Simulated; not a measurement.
# RuC3H9, PBE: a self-consistent calculation at fixed positions

Program: an electronic-structure code (development build), plane waves with its own PAW datasets. The system is an isolated atom, molecule or cluster in a periodic box.

## Input

Lengths are in Å, energies in eV and positions fractional. Keys for the starting density, mixing and convergence are left out.

```yaml
crystal:
  lattice:
    - [15.956769, 0.0, 0.0]
    - [0.0, 15.609615, 0.0]
    - [0.0, 0.0, 13.813308]
  atoms:
    - { symbol: Ru, position: [0.497225281, 0.487903411, 0.431158805] }
    - { symbol: C, position: [0.51637799, 0.606483291, 0.497659301] }
    - { symbol: H, position: [0.542132958, 0.590388611, 0.566949746] }
    - { symbol: H, position: [0.569577622, 0.640453851, 0.457802785] }
    - { symbol: H, position: [0.462267818, 0.643499712, 0.497161893] }
    - { symbol: C, position: [0.408969286, 0.430380403, 0.519703232] }
    - { symbol: H, position: [0.433518319, 0.422333196, 0.597139776] }
    - { symbol: H, position: [0.348744303, 0.464486954, 0.513107073] }
    - { symbol: H, position: [0.392194603, 0.364506193, 0.486472839] }
    - { symbol: C, position: [0.601535869, 0.421386583, 0.443803152] }
    - { symbol: H, position: [0.617790408, 0.411405807, 0.520242946] }
    - { symbol: H, position: [0.59380677, 0.356500288, 0.419512186] }
    - { symbol: H, position: [0.651255697, 0.446825647, 0.402860224] }
kpoints:
  mp_grid: { grid: [1, 1, 1], shift: [0.0, 0.0, 0.0] }
magnetization:
  spin_polarized: false
scf:
  occupations: { method: methfessel_paxton, width: 0.0251 }
  lower_state_search: "off"
hamiltonian:
  pseudopotentials: { kind: paw }
  xc: pbe
basis:
  ecutwfc: 420
```

## Result

- Free energy: -6771.2567 eV per cell, -520.8659 eV per atom (its zero depends on the PAW datasets)
- Energy extrapolated to zero smearing: -6771.2549 eV per cell
- Valence electrons: 37
- k-points at the start of the run: 1
- Spin: not polarised

Electrons near each atom are the smooth valence density's integral over a sphere (radii in Å: Ru 1.40, C 1.06, H 0.66). The spheres may overlap, only waves up to 11 Å⁻¹ are summed, and the values aren't ionic charges.

| Atom | Electrons |
|---|---|
| Ru 1 | 15.25 |
| C 2 | 4.42 |
| H 3 | 0.89 |
| H 4 | 0.81 |
| H 5 | 0.93 |
| C 6 | 4.27 |
| H 7 | 0.80 |
| H 8 | 0.85 |
| H 9 | 0.80 |
| C 10 | 4.55 |
| H 11 | 0.86 |
| H 12 | 0.89 |
| H 13 | 0.92 |

Long-wave Fourier components of the smooth valence density, as its integral over the cell times exp(-iG·r), in electrons:

| h k l | d, Å | Re | Im |
|---|---|---|---|
| 1 0 0 | 15.957 | -33.2 | 0.98 |
| 0 1 0 | 15.610 | -32.6 | -3.25 |
| 0 0 1 | 13.813 | -33.8 | -7.63 |
| 1 1 0 | 11.158 | 29.2 | 1.37 |
| 1 -1 0 | 11.158 | 29.5 | -2.62 |
| 1 0 1 | 10.444 | 32.1 | 6.38 |
| 1 0 -1 | 10.444 | 28.5 | -7.78 |
| 0 1 1 | 10.345 | 28.5 | 9.93 |
| 0 1 -1 | 10.345 | 30.8 | -4.37 |
| 1 1 1 | 8.680 | -27.0 | -8.74 |
| 1 1 -1 | 8.680 | -25.9 | 6.29 |
| 1 -1 1 | 8.680 | -29.4 | -3.82 |
| 1 -1 -1 | 8.680 | -24.5 | 7.88 |
| 2 0 0 | 7.978 | 23.9 | -1.37 |

This state isn't known to be the ground state.
